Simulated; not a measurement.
# V4O12Li4, PBE +U: a self-consistent calculation at fixed positions

Program: an electronic-structure code (development build), plane waves with its own PAW datasets. The cell is a known structure type with other elements put in, at an estimated volume. It was generated, and needn't be a real material.

## Input

Lengths are in Å, energies in eV and positions fractional. Keys for the starting density, mixing and convergence are left out.

```yaml
crystal:
  lattice:
    - [5.1638538, 8.94405518, 0.0]
    - [-2.5819269, 4.47202759, 0.0]
    - [0.0, -2.98135139, 4.60447549]
  atoms:
    - { symbol: V, position: [0.0, 0.0, 0.0] }
    - { symbol: V, position: [0.5, 0.0, 0.0] }
    - { symbol: V, position: [0.25, 0.5, 0.5] }
    - { symbol: V, position: [0.75, 0.5, 0.5] }
    - { symbol: O, position: [0.05865, 0.3455, 0.1965] }
    - { symbol: O, position: [0.55865, 0.3455, 0.1965] }
    - { symbol: O, position: [0.36685, 0.1173, 0.1965] }
    - { symbol: O, position: [0.86685, 0.1173, 0.1965] }
    - { symbol: O, position: [0.17275, 0.7337, 0.1965] }
    - { symbol: O, position: [0.67275, 0.7337, 0.1965] }
    - { symbol: O, position: [0.11685, 0.8455, 0.6965] }
    - { symbol: O, position: [0.61685, 0.8455, 0.6965] }
    - { symbol: O, position: [0.42275, 0.6173, 0.6965] }
    - { symbol: O, position: [0.92275, 0.6173, 0.6965] }
    - { symbol: O, position: [0.30865, 0.2337, 0.6965] }
    - { symbol: O, position: [0.80865, 0.2337, 0.6965] }
    - { symbol: Li, position: [0.1379, 0.2758, 0.8274] }
    - { symbol: Li, position: [0.6379, 0.2758, 0.8274] }
    - { symbol: Li, position: [0.3879, 0.7758, 0.3274] }
    - { symbol: Li, position: [0.8879, 0.7758, 0.3274] }
kpoints:
  mp_grid: { grid: [2, 4, 4], shift: [0.0, 0.0, 0.0] }
magnetization:
  spin_polarized: false
scf:
  occupations: { method: cold, width: 0.2176 }
hamiltonian:
  pseudopotentials: { kind: paw }
  xc: pbe
  hubbard:
    projectors: all-electron-ortho-atomic
    sites: [{ species: V, l: d, u_eff: 3.21 }]
basis:
  ecutwfc: 420
```

## Result

- Free energy: -19278.0628 eV per cell, -963.9031 eV per atom (its zero depends on the PAW datasets)
- Energy extrapolated to zero smearing: -19278.0628 eV per cell
- Valence electrons: 136
- k-points at the start of the run: 14
- Spin: not polarised

Electrons near each atom are the smooth valence density's integral over a sphere (radii in Å: V 1.40, O 0.95, Li 1.40). The spheres may overlap, only waves up to 11 Å⁻¹ are summed, and the values aren't ionic charges.

| Atom | Electrons |
|---|---|
| V 1 | 13.09 |
| V 2 | 13.09 |
| V 3 | 13.09 |
| V 4 | 13.09 |
| O 5 | 5.64 |
| O 6 | 5.64 |
| O 7 | 5.64 |
| O 8 | 5.64 |
| O 9 | 5.64 |
| O 10 | 5.64 |
| O 11 | 5.64 |
| O 12 | 5.64 |
| O 13 | 5.64 |
| O 14 | 5.64 |
| O 15 | 5.64 |
| O 16 | 5.64 |
| Li 17 | 3.02 |
| Li 18 | 3.02 |
| Li 19 | 3.02 |
| Li 20 | 3.02 |

Eigenvalues of the Hubbard occupation matrices (for one spin):

- V 1 3d: 0.27 0.27 0.28 0.37 0.37
- V 2 3d: 0.27 0.27 0.28 0.37 0.37
- V 3 3d: 0.27 0.27 0.28 0.37 0.37
- V 4 3d: 0.27 0.27 0.28 0.37 0.37

Long-wave Fourier components of the smooth valence density, as the integral over the cell of the density times exp(-iG·r), in electrons:

| h k l | d, Å | Re | Im |
|---|---|---|---|
| 2 0 -1 | 3.754 | 39.1 | -4.40 |
| 0 1 -1 | 3.754 | 39.1 | -4.40 |
| 2 1 0 | 3.754 | 39.1 | 4.40 |
| 2 0 1 | 2.733 | 28.2 | -8.50 |
| 0 1 1 | 2.733 | 28.2 | -8.50 |
| 2 1 -2 | 2.733 | 28.2 | 8.50 |
| 2 -1 0 | 2.582 | 13.6 | 0.00 |
| 4 1 -1 | 2.582 | 13.6 | 0.00 |
| 2 2 -1 | 2.582 | 13.6 | 0.00 |
| 0 0 2 | 2.302 | -11.0 | -21.6 |
| 2 -1 1 | 2.252 | 30.3 | 10.7 |
| 4 1 0 | 2.252 | -30.3 | -10.7 |
| 4 1 -2 | 2.252 | 30.3 | -10.7 |
| 2 -1 -1 | 2.252 | -30.3 | 10.7 |

This state isn't known to be the ground state.
